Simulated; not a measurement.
# Bi4La2Au2, r2SCAN: a self-consistent calculation at fixed positions

Program: an electronic-structure code (development build), plane waves with its own PAW datasets. The cell matches entry 1561799 of the Crystallography Open Database, at 1.013 times its volume per atom.

## Input

Lengths are in Å, energies in eV and positions fractional. Keys for the starting density, mixing and convergence are left out.

```yaml
crystal:
  lattice:
    - [4.643534, 0.0, 0.0]
    - [0.0, 4.643534, 0.0]
    - [0.0, 0.0, 9.980132]
  atoms:
    - { symbol: Bi, position: [0.25, 0.25, 0.818] }
    - { symbol: Bi, position: [0.75, 0.75, 0.182] }
    - { symbol: La, position: [0.75, 0.75, 0.7622] }
    - { symbol: La, position: [0.25, 0.25, 0.2378] }
    - { symbol: Bi, position: [0.75, 0.25, 0.5] }
    - { symbol: Bi, position: [0.25, 0.75, 0.5] }
    - { symbol: Au, position: [0.75, 0.25, 0.0] }
    - { symbol: Au, position: [0.25, 0.75, 0.0] }
kpoints:
  mp_grid: { grid: [4, 4, 2], shift: [0.0, 0.0, 0.5] }
magnetization:
  spin_polarized: false
scf:
  occupations: { method: fermi_dirac }
  lower_state_search: "off"
hamiltonian:
  pseudopotentials: { kind: paw }
  xc: r2scan
basis:
  ecutwfc: 500
```

## Result

- Free energy: -88506.3148 eV per cell, -11063.2893 eV per atom (its zero depends on the PAW datasets)
- Energy extrapolated to zero smearing: -88506.2642 eV per cell
- Valence electrons: 120
- k-points at the start of the run: 6
- Spin: not polarised

Electrons near each atom are the smooth valence density's integral over a sphere (radii in Å: Bi 1.40, La 1.40, Au 1.40). The spheres may overlap, only waves up to 11 Å⁻¹ are summed, and the values aren't ionic charges.

| Atom | Electrons |
|---|---|
| Bi 1 | 12.96 |
| Bi 2 | 12.96 |
| La 3 | 8.19 |
| La 4 | 8.19 |
| Bi 5 | 12.89 |
| Bi 6 | 12.89 |
| Au 7 | 17.91 |
| Au 8 | 17.91 |

Long-wave Fourier components of the smooth valence density, as its integral over the cell times exp(-iG·r), in electrons:

| h k l | d, Å | Re | Im |
|---|---|---|---|
| 0 0 1 | 9.980 | 21.3 | 0.00 |
| 0 0 2 | 4.990 | 25.3 | 0.00 |
| 0 1 1 | 4.210 | 6.80 | 0.00 |
| 0 1 -1 | 4.210 | -6.80 | 0.00 |
| 1 0 1 | 4.210 | 6.80 | 0.00 |
| 1 0 -1 | 4.210 | -6.80 | 0.00 |
| 0 1 2 | 3.399 | 12.0 | 0.00 |
| 0 1 -2 | 3.399 | -12.0 | 0.00 |
| 1 0 2 | 3.399 | 12.0 | 0.00 |
| 1 0 -2 | 3.399 | -12.0 | 0.00 |
| 0 0 3 | 3.327 | -10.9 | 0.00 |
| 1 1 0 | 3.284 | 16.3 | 0.00 |
| 1 -1 0 | 3.284 | -16.3 | 0.00 |
| 1 1 1 | 3.119 | 0.36 | 0.00 |

This state isn't known to be the ground state.
